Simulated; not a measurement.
# Gd2S4Na2, r2SCAN with spin-orbit coupling: a self-consistent calculation at fixed positions

Program: an electronic-structure code (development build), plane waves with its own PAW datasets. The cell is a known structure type with other elements put in, at an estimated volume. It was generated, and needn't be a real material.

## Input

Lengths are in Å, energies in eV and positions fractional. Keys for the starting density, mixing and convergence are left out.

```yaml
crystal:
  lattice:
    - [4.043517, 0.0, 0.0]
    - [-4.043516, 7.003578, 0.0]
    - [-2.021758, 1.16726, 6.803866]
  atoms:
    - { symbol: Gd, position: [0.0, 0.0, 0.0], spin: 7, spin_axis: [-0.28106, 0.16227, 0.94587] }
    - { symbol: Gd, position: [0.0, 0.5, 0.0], spin: -7, spin_axis: [-0.28106, 0.16227, 0.94587] }
    - { symbol: S, position: [0.25731, 0.371345, 0.77193] }
    - { symbol: S, position: [0.25731, 0.871345, 0.77193] }
    - { symbol: S, position: [0.74269, 0.128655, 0.22807] }
    - { symbol: S, position: [0.74269, 0.628655, 0.22807] }
    - { symbol: Na, position: [0.5, 0.25, 0.5] }
    - { symbol: Na, position: [0.5, 0.75, 0.5] }
kpoints:
  mp_grid: { grid: [5, 3, 3], shift: [0.5, 0.0, 0.5] }
magnetization:
  noncollinear: true
  spin_orbit: true
scf:
  occupations: { method: fermi_dirac }
hamiltonian:
  pseudopotentials: { kind: paw_fr }
  xc: r2scan
basis:
  ecutwfc: 500
```

## Result

- Free energy: -25270.7108 eV per cell, -3158.8388 eV per atom (its zero depends on the PAW datasets)
- Energy extrapolated to zero smearing: -25270.7108 eV per cell
- Valence electrons: 78
- k-points at the start of the run: 23
- Spin: spinor wavefunctions
- Total spin moment of the cell: about (0.0, 0.0, 0.0) μB

Electrons near each atom are the smooth valence density's integral over a sphere (radii in Å: Gd 1.40, S 1.32, Na 1.40). The spheres may overlap, only waves up to 11 Å⁻¹ are summed, and the values aren't ionic charges. The spin moments are the program's own, under a smooth weight round each atom that overlaps its neighbours', so an atom can show some of a neighbour's spin and they needn't add up to the total.

| Atom | Electrons | Spin moment (x, y, z), μB |
|---|---|---|
| Gd 1 | 15.60 | -1.88, 1.09, 6.33 |
| Gd 2 | 15.60 | 1.88, -1.09, -6.33 |
| S 3 | 5.40 | 0.00, 0.00, 0.01 |
| S 4 | 5.40 | 0.00, 0.00, -0.01 |
| S 5 | 5.40 | 0.00, 0.00, -0.01 |
| S 6 | 5.40 | 0.00, 0.00, 0.01 |
| Na 7 | 8.21 | 0.00, 0.00, 0.00 |
| Na 8 | 8.21 | 0.00, 0.00, 0.00 |

Long-wave Fourier components of the smooth valence density, as its integral over the cell times exp(-iG·r), in electrons:

| h k l | d, Å | Re | Im |
|---|---|---|---|
| 0 0 1 | 6.804 | 17.7 | 0.00 |
| 0 2 0 | 3.451 | 8.39 | 0.00 |
| 1 0 0 | 3.451 | 8.39 | 0.00 |
| 1 -2 -1 | 3.451 | 8.39 | 0.00 |
| 0 0 2 | 3.402 | 24.3 | 0.00 |
| 1 0 -1 | 3.312 | 23.6 | 0.00 |
| 1 -2 0 | 3.312 | 23.6 | 0.00 |
| 0 2 1 | 3.312 | 23.6 | 0.00 |
| 0 2 -1 | 2.887 | 43.1 | 0.00 |
| 1 0 1 | 2.887 | 43.1 | 0.00 |
| 1 -2 -2 | 2.887 | 43.1 | 0.00 |
| 1 0 -2 | 2.658 | 3.92 | 0.00 |
| 1 -2 1 | 2.658 | 3.92 | 0.00 |
| 0 2 2 | 2.658 | 3.92 | 0.00 |

This state isn't known to be the ground state.
